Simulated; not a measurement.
# Sr3P2O8, PBE: a self-consistent calculation at fixed positions

Program: an electronic-structure code (development build), plane waves with its own PAW datasets. The cell is strained, with displaced atoms. It was generated, and needn't be a real material.

## Input

Lengths are in Å, energies in eV and positions fractional. Keys for the starting density, mixing and convergence are left out.

```yaml
crystal:
  lattice:
    - [2.549503, 4.647323, -0.029652]
    - [-2.834991, 4.81215, -0.151988]
    - [0.244912, -3.281527, 6.596603]
  atoms:
    - { symbol: Sr, position: [0.003287, 0.002718, 0.000127] }
    - { symbol: Sr, position: [0.791719, 0.802469, 0.387953] }
    - { symbol: Sr, position: [0.200642, 0.206799, 0.617715] }
    - { symbol: P, position: [0.601336, 0.586911, 0.78264] }
    - { symbol: P, position: [0.40702, 0.41245, 0.223194] }
    - { symbol: O, position: [0.66682, 0.667695, 0.009603] }
    - { symbol: O, position: [0.329545, 0.324951, 0.991108] }
    - { symbol: O, position: [0.733429, 0.249972, 0.703634] }
    - { symbol: O, position: [0.722969, 0.725562, 0.695872] }
    - { symbol: O, position: [0.257381, 0.726442, 0.703186] }
    - { symbol: O, position: [0.272778, 0.75595, 0.303124] }
    - { symbol: O, position: [0.745018, 0.277845, 0.306315] }
    - { symbol: O, position: [0.271843, 0.27581, 0.29454] }
kpoints:
  mp_grid: { grid: [4, 4, 3], shift: [0.0, 0.0, 0.5] }
magnetization:
  spin_polarized: false
scf:
  occupations: { method: fermi_dirac }
  lower_state_search: "off"
hamiltonian:
  pseudopotentials: { kind: paw }
  xc: pbe
basis:
  ecutwfc: 420
```

## Result

- Free energy: -16700.5303 eV per cell, -1284.6562 eV per atom (its zero depends on the PAW datasets)
- Energy extrapolated to zero smearing: -16700.5303 eV per cell
- Valence electrons: 88
- k-points at the start of the run: 26
- Spin: not polarised

Electrons near each atom are the smooth valence density's integral over a sphere (radii in Å: Sr 1.40, P 1.39, O 0.95). The spheres may overlap, only waves up to 11 Å⁻¹ are summed, and the values aren't ionic charges.

| Atom | Electrons |
|---|---|
| Sr 1 | 8.06 |
| Sr 2 | 8.05 |
| Sr 3 | 8.06 |
| P 4 | 9.62 |
| P 5 | 9.56 |
| O 6 | 5.95 |
| O 7 | 5.92 |
| O 8 | 5.91 |
| O 9 | 5.82 |
| O 10 | 5.91 |
| O 11 | 5.87 |
| O 12 | 5.92 |
| O 13 | 5.86 |

Long-wave Fourier components of the smooth valence density, as the integral over the cell of the density times exp(-iG·r), in electrons:

| h k l | d, Å | Re | Im |
|---|---|---|---|
| 0 0 1 | 6.528 | -1.82 | 0.24 |
| 1 1 -1 | 4.628 | -3.81 | -0.36 |
| 0 1 0 | 4.596 | -2.55 | -0.33 |
| 1 0 0 | 4.456 | -2.86 | -0.01 |
| 0 1 -1 | 4.407 | 2.70 | -0.31 |
| 1 1 0 | 4.192 | 3.09 | -1.17 |
| 1 0 -1 | 4.099 | 2.99 | -1.01 |
| 1 1 -2 | 3.462 | -4.72 | -1.08 |
| 1 0 1 | 3.368 | -5.36 | -0.40 |
| 0 1 1 | 3.330 | -5.12 | -0.56 |
| 0 0 2 | 3.264 | -10.5 | 0.34 |
| 0 1 -2 | 3.123 | 9.15 | 0.15 |
| 1 1 1 | 2.961 | 8.63 | -0.01 |
| 1 0 -2 | 2.942 | 8.37 | 0.79 |

This state isn't known to be the ground state.
